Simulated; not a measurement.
# YMn2, r2SCAN0: a self-consistent calculation at fixed positions

Program: an electronic-structure code (development build), plane waves with its own PAW datasets. The cell is a known structure type with other elements put in, at an estimated volume. It was generated, and needn't be a real material.

## Input

Lengths are in Å, energies in eV and positions fractional. Keys for the starting density, mixing and convergence are left out.

```yaml
crystal:
  lattice:
    - [1.86026809, 3.22207717, 0.0]
    - [-1.86026809, 3.22207717, 0.0]
    - [0.0, 0.0, 4.04316051]
  atoms:
    - { symbol: "Y", position: [0.0, 0.0, 0.0] }
    - { symbol: Mn, position: [0.3333, 0.3334, 0.5], spin: 4.5 }
    - { symbol: Mn, position: [0.6666, 0.6667, 0.5], spin: -4.5 }
kpoints:
  mp_grid: { grid: [6, 6, 5], shift: [0, 0, 0] }
magnetization:
  spin_polarized: true
scf:
  occupations: { method: fermi_dirac }
hamiltonian:
  pseudopotentials: { kind: paw }
  xc: r2scan0
basis:
  ecutwfc: 500
```

## Result

- Free energy: -11661.5103 eV per cell, -3887.1701 eV per atom (its zero depends on the PAW datasets)
- Energy extrapolated to zero smearing: -11661.5056 eV per cell
- Valence electrons: 41
- k-points at the start of the run: 60
- Spin: collinear
- Total spin moment of the cell: about 0.0 μB

Electrons near each atom are the smooth valence density's integral over a sphere (radii in Å: Y 1.40, Mn 1.40). The spheres may overlap, only waves up to 11 Å⁻¹ are summed, and the values aren't ionic charges. The spin moments are the program's own, from other spheres that don't overlap.

| Atom | Electrons | Spin moment, μB |
|---|---|---|
| Y 1 | 9.08 | 0.00 |
| Mn 2 | 15.18 | 3.26 |
| Mn 3 | 15.18 | -3.26 |

Long-wave Fourier components of the smooth valence density, as the integral over the cell of the density times exp(-iG·r), in electrons:

| h k l | d, Å | Re | Im |
|---|---|---|---|
| 0 0 1 | 4.043 | -17.1 | 0.00 |
| 0 1 0 | 3.222 | -5.11 | 0.00 |
| 1 0 0 | 3.222 | -5.11 | 0.00 |
| 1 1 0 | 3.222 | -5.10 | 0.00 |
| 0 1 1 | 2.520 | 13.3 | 0.00 |
| 0 1 -1 | 2.520 | 13.3 | 0.00 |
| 1 0 1 | 2.520 | 13.3 | 0.00 |
| 1 0 -1 | 2.520 | 13.3 | 0.00 |
| 1 1 1 | 2.520 | 13.3 | 0.00 |
| 1 1 -1 | 2.520 | 13.3 | 0.00 |
| 0 0 2 | 2.022 | 18.1 | 0.00 |
| 1 -1 0 | 1.860 | 16.2 | 0.01 |
| 1 2 0 | 1.860 | 16.3 | 0.00 |
| 2 1 0 | 1.860 | 16.3 | 0.00 |

This state isn't known to be the ground state.
